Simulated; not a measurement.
# In2Ag2Se4, r2SCAN: a self-consistent calculation at fixed positions

Program: an electronic-structure code (development build), plane waves with its own PAW datasets. The cell matches entry 1542210 of the Crystallography Open Database, at 0.975 times its volume per atom.

## Input

Lengths are in Å, energies in eV and positions fractional. Keys for the starting density, mixing and convergence are left out.

```yaml
crystal:
  lattice:
    - [0.0, 6.038956, 0.0]
    - [6.038956, 0.0, 0.0]
    - [3.019478, 3.019478, -5.786094]
  atoms:
    - { symbol: In, position: [0.5, 0.5, 0.0] }
    - { symbol: In, position: [0.25, 0.75, 0.5] }
    - { symbol: Ag, position: [0.0, 0.0, 0.0] }
    - { symbol: Ag, position: [0.75, 0.25, 0.5] }
    - { symbol: Se, position: [0.375, 0.375, 0.75] }
    - { symbol: Se, position: [0.625, 0.125, 0.25] }
    - { symbol: Se, position: [0.875, 0.875, 0.75] }
    - { symbol: Se, position: [0.125, 0.625, 0.25] }
kpoints:
  mp_grid: { grid: [4, 4, 3], shift: [0.5, 0.5, 0.0] }
magnetization:
  spin_polarized: false
scf:
  occupations: { method: fermi_dirac }
  lower_state_search: "off"
hamiltonian:
  pseudopotentials: { kind: paw }
  xc: r2scan
basis:
  ecutwfc: 500
```

## Result

- Free energy: -48348.1653 eV per cell, -6043.5207 eV per atom (its zero depends on the PAW datasets)
- Energy extrapolated to zero smearing: -48348.1651 eV per cell
- Valence electrons: 128
- k-points at the start of the run: 16
- Spin: not polarised

Electrons near each atom are the smooth valence density's integral over a sphere (radii in Å: In 1.40, Ag 1.40, Se 1.40). The spheres may overlap, only waves up to 11 Å⁻¹ are summed, and the values aren't ionic charges.

| Atom | Electrons |
|---|---|
| In 1 | 11.51 |
| In 2 | 11.51 |
| Ag 3 | 18.16 |
| Ag 4 | 18.16 |
| Se 5 | 15.19 |
| Se 6 | 15.19 |
| Se 7 | 15.19 |
| Se 8 | 15.19 |

Long-wave Fourier components of the smooth valence density, as its integral over the cell times exp(-iG·r), in electrons:

| h k l | d, Å | Re | Im |
|---|---|---|---|
| 0 1 0 | 5.354 | 5.98 | -5.98 |
| 0 1 1 | 5.354 | 5.98 | 5.98 |
| 1 0 0 | 5.354 | 5.98 | 5.98 |
| 1 0 1 | 5.354 | 5.98 | -5.98 |
| 1 1 0 | 3.436 | 44.3 | 47.3 |
| 1 1 2 | 3.436 | 44.3 | -47.3 |
| 1 -1 1 | 3.436 | 44.3 | 47.3 |
| 1 -1 -1 | 3.436 | 44.3 | -47.3 |
| 0 1 2 | 3.251 | 5.42 | -5.42 |
| 0 1 -1 | 3.251 | 5.42 | 5.42 |
| 1 0 2 | 3.251 | 5.42 | 5.42 |
| 1 0 -1 | 3.251 | 5.42 | -5.42 |
| 0 2 1 | 3.019 | -3.19 | 0.00 |
| 2 0 1 | 3.019 | -3.19 | 0.00 |

This state isn't known to be the ground state.
